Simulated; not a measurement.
# TlS4Cr2, a composed functional: a self-consistent calculation at fixed positions

Program: an electronic-structure code (development build), plane waves with its own PAW datasets. The cell is a crystal's, with a point defect. It was generated, and needn't be a real material.

## Input

Lengths are in Å, energies in eV and positions fractional. Keys for the starting density, mixing and convergence are left out.

```yaml
crystal:
  lattice:
    - [5.242232, 3.015855, -0.128149]
    - [-1.761555, 3.040353, -0.06728]
    - [-1.817336, 0.820801, 7.431711]
  atoms:
    - { symbol: Tl, position: [0.571928, 0.295555, 0.494121] }
    - { symbol: S, position: [0.199837, 0.429281, 0.180426] }
    - { symbol: S, position: [0.691822, 0.824633, 0.167926] }
    - { symbol: Cr, position: [0.003246, 0.982316, 0.983742] }
    - { symbol: Cr, position: [0.522943, 0.447556, 0.000973] }
    - { symbol: S, position: [0.317029, 0.097196, 0.834171] }
    - { symbol: S, position: [0.790571, 0.615287, 0.804582] }
kpoints:
  mp_grid: { grid: [3, 5, 3], shift: [0.0, 0.0, 0.5] }
magnetization:
  spin_polarized: false
scf:
  occupations: { method: fermi_dirac }
  lower_state_search: "off"
hamiltonian:
  pseudopotentials: { kind: paw }
  xc: { exchange: { rpbe: 0.72, rpw86: 0.28 }, correlation: pbesol }
basis:
  ecutwfc: 420
```

## Result

- Free energy: -21924.5070 eV per cell, -3132.0724 eV per atom (its zero depends on the PAW datasets)
- Energy extrapolated to zero smearing: -21924.3379 eV per cell
- Valence electrons: 65
- k-points at the start of the run: 23
- Spin: not polarised

Electrons near each atom are the smooth valence density's integral over a sphere (radii in Å: Tl 1.40, S 1.32, Cr 1.40). The spheres may overlap, only waves up to 11 Å⁻¹ are summed, and the values aren't ionic charges.

| Atom | Electrons |
|---|---|
| Tl 1 | 11.17 |
| S 2 | 5.27 |
| S 3 | 5.44 |
| Cr 4 | 13.32 |
| Cr 5 | 13.70 |
| S 6 | 5.41 |
| S 7 | 5.37 |

Long-wave Fourier components of the smooth valence density, as its integral over the cell times exp(-iG·r), in electrons:

| h k l | d, Å | Re | Im |
|---|---|---|---|
| 0 0 1 | 7.435 | 23.6 | 0.96 |
| 1 0 0 | 5.956 | -10.5 | 6.36 |
| 1 0 -1 | 5.104 | 8.91 | -4.51 |
| 1 0 1 | 4.297 | 7.10 | -1.80 |
| 0 0 2 | 3.717 | 20.5 | 2.19 |
| 0 1 0 | 3.447 | -2.98 | -7.94 |
| 1 0 -2 | 3.435 | -7.85 | 2.87 |
| 0 1 1 | 3.389 | 3.00 | 8.43 |
| 1 1 0 | 3.025 | 14.3 | 7.14 |
| 1 -1 -1 | 3.010 | 12.0 | 0.65 |
| 2 0 0 | 2.978 | 14.4 | -8.58 |
| 2 0 -1 | 2.948 | 16.3 | 1.59 |
| 1 -1 0 | 2.944 | 19.9 | -12.5 |
| 1 0 2 | 2.932 | -5.71 | 4.85 |

This state isn't known to be the ground state.
